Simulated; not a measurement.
# Au8Bi4Cs2, a composed functional: a self-consistent calculation at fixed positions

Program: an electronic-structure code (development build), plane waves with its own PAW datasets. The cell is a known structure type with other elements put in, then strained and with its atoms displaced. It was generated, and needn't be a real material.

## Input

Lengths are in Å, energies in eV and positions fractional. Keys for the starting density, mixing and convergence are left out.

```yaml
crystal:
  lattice:
    - [-4.477135, 4.759803, 4.311941]
    - [4.326145, -4.59684, 3.976689]
    - [4.514104, 4.633809, -4.137922]
  atoms:
    - { symbol: Au, position: [0.976115, 0.487429, 0.80162] }
    - { symbol: Au, position: [0.493345, 0.682981, 0.504344] }
    - { symbol: Au, position: [0.686853, 0.193911, 0.197465] }
    - { symbol: Au, position: [0.175553, 0.983199, 0.499556] }
    - { symbol: Au, position: [0.50455, 0.304239, 0.504325] }
    - { symbol: Au, position: [0.012102, 0.516658, 0.195988] }
    - { symbol: Au, position: [0.801664, 0.008413, 0.495545] }
    - { symbol: Au, position: [0.32247, 0.825401, 0.796775] }
    - { symbol: Bi, position: [0.638528, 0.133761, 0.773363] }
    - { symbol: Bi, position: [0.12043, 0.353707, 0.487854] }
    - { symbol: Bi, position: [0.350422, 0.844487, 0.206622] }
    - { symbol: Bi, position: [0.848555, 0.643705, 0.495526] }
    - { symbol: Cs, position: [0.244342, 0.257368, 0.002155] }
    - { symbol: Cs, position: [0.753958, 0.740979, 0.00047] }
kpoints:
  mp_grid: { grid: [3, 3, 3], shift: [0.0, 0.0, 0.0] }
magnetization:
  spin_polarized: false
scf:
  occupations: { method: fermi_dirac }
  lower_state_search: "off"
hamiltonian:
  pseudopotentials: { kind: paw }
  xc: { exchange: r2scan, correlation: pbe }
basis:
  ecutwfc: 500
```

## Result

- Free energy: -166301.7119 eV per cell, -11878.6937 eV per atom (its zero depends on the PAW datasets)
- Energy extrapolated to zero smearing: -166301.6326 eV per cell
- Valence electrons: 230
- k-points at the start of the run: 14
- Spin: not polarised

Electrons near each atom are the smooth valence density's integral over a sphere (radii in Å: Au 1.40, Bi 1.40, Cs 1.40). The spheres may overlap, only waves up to 11 Å⁻¹ are summed, and the values aren't ionic charges.

| Atom | Electrons |
|---|---|
| Au 1 | 17.91 |
| Au 2 | 17.95 |
| Au 3 | 17.91 |
| Au 4 | 17.92 |
| Au 5 | 17.92 |
| Au 6 | 17.95 |
| Au 7 | 17.96 |
| Au 8 | 17.90 |
| Bi 9 | 12.94 |
| Bi 10 | 12.88 |
| Bi 11 | 12.89 |
| Bi 12 | 12.91 |
| Cs 13 | 6.74 |
| Cs 14 | 6.74 |

Long-wave Fourier components of the smooth valence density, as its integral over the cell times exp(-iG·r), in electrons:

| h k l | d, Å | Re | Im |
|---|---|---|---|
| 0 0 1 | 6.464 | -53.0 | -0.44 |
| 1 -1 0 | 6.405 | -52.7 | -1.39 |
| 1 0 0 | 6.332 | 0.15 | 3.42 |
| 1 0 -1 | 6.155 | 1.88 | 1.22 |
| 0 1 -1 | 6.095 | -2.38 | -2.65 |
| 0 1 0 | 5.934 | 0.33 | 0.92 |
| 1 -1 1 | 4.694 | -36.5 | -1.69 |
| 1 -1 -1 | 4.418 | -38.3 | -0.42 |
| 1 1 -1 | 4.140 | -23.4 | 1.09 |
| 2 -1 0 | 3.773 | -15.4 | -1.43 |
| 1 0 1 | 3.743 | 13.8 | -5.04 |
| 0 1 -2 | 3.693 | 13.2 | -0.06 |
| 2 -1 -1 | 3.661 | 15.8 | -0.82 |
| 1 0 -2 | 3.634 | -12.0 | -2.87 |

This state isn't known to be the ground state.
